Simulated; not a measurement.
# PbNiF6, r2SCAN with spin-orbit coupling: a self-consistent calculation at fixed positions

Program: an electronic-structure code (development build), plane waves with its own PAW datasets. The cell matches entry 1527520 of the Crystallography Open Database, at 1.032 times its volume per atom.

## Input

Lengths are in Å, energies in eV and positions fractional. Keys for the starting density, mixing and convergence are left out.

```yaml
crystal:
  lattice:
    - [2.632736, 4.56003, 0.0]
    - [-2.632736, 4.56003, 0.0]
    - [0.0, -3.040016, 4.716356]
  atoms:
    - { symbol: Pb, position: [0.5, 0.5, 0.5] }
    - { symbol: Ni, position: [0.0, 0.0, 0.0], spin: 2, spin_axis: [-0.57213, -0.06384, -0.81768] }
    - { symbol: F, position: [0.239, 0.619, 0.76] }
    - { symbol: F, position: [0.902, 0.239, 0.76] }
    - { symbol: F, position: [0.619, 0.902, 0.76] }
    - { symbol: F, position: [0.761, 0.381, 0.24] }
    - { symbol: F, position: [0.098, 0.761, 0.24] }
    - { symbol: F, position: [0.381, 0.098, 0.24] }
kpoints:
  mp_grid: { grid: [4, 4, 4], shift: [0.0, 0.0, 0.5] }
magnetization:
  noncollinear: true
  spin_orbit: true
scf:
  occupations: { method: fermi_dirac }
hamiltonian:
  pseudopotentials: { kind: paw_fr }
  xc: r2scan
basis:
  ecutwfc: 500
```

## Result

- Free energy: -22589.0146 eV per cell, -2823.6268 eV per atom (its zero depends on the PAW datasets)
- Energy extrapolated to zero smearing: -22589.0124 eV per cell
- Valence electrons: 74
- k-points at the start of the run: 32
- Spin: spinor wavefunctions
- Total spin moment of the cell: about (-1.1, -0.1, -1.6) μB

Electrons near each atom are the smooth valence density's integral over a sphere (radii in Å: Pb 1.40, Ni 1.38, F 0.96). The spheres may overlap, only waves up to 11 Å⁻¹ are summed, and the values aren't ionic charges. The spin moments are the program's own, under a smooth weight round each atom that overlaps its neighbours', so an atom can show some of a neighbour's spin and they needn't add up to the total.

| Atom | Electrons | Spin moment (x, y, z), μB |
|---|---|---|
| Pb 1 | 11.96 | -0.01, 0.00, -0.01 |
| Ni 2 | 17.61 | -0.98, -0.11, -1.40 |
| F 3 | 6.71 | -0.05, -0.01, -0.08 |
| F 4 | 6.71 | -0.05, -0.01, -0.08 |
| F 5 | 6.71 | -0.06, -0.01, -0.08 |
| F 6 | 6.71 | -0.05, -0.01, -0.08 |
| F 7 | 6.71 | -0.05, -0.01, -0.08 |
| F 8 | 6.71 | -0.06, -0.01, -0.08 |

Long-wave Fourier components of the smooth valence density, as its integral over the cell times exp(-iG·r), in electrons:

| h k l | d, Å | Re | Im |
|---|---|---|---|
| 0 0 1 | 4.716 | 7.79 | 0.00 |
| 0 1 0 | 4.340 | 7.42 | 0.00 |
| 1 0 0 | 4.340 | 7.41 | 0.00 |
| 1 1 -1 | 4.340 | 7.41 | 0.00 |
| 1 1 0 | 3.833 | 26.8 | 0.00 |
| 0 1 -1 | 3.833 | 26.8 | 0.00 |
| 1 0 -1 | 3.833 | 26.8 | 0.00 |
| 0 1 1 | 2.795 | 17.1 | 0.00 |
| 1 0 1 | 2.795 | 17.1 | 0.00 |
| 1 1 -2 | 2.795 | 17.1 | 0.00 |
| 1 -1 0 | 2.633 | 4.31 | 0.00 |
| 1 2 -1 | 2.633 | 4.31 | 0.00 |
| 2 1 -1 | 2.633 | 4.31 | 0.00 |
| 1 1 1 | 2.405 | 4.99 | 0.00 |

This state isn't known to be the ground state.
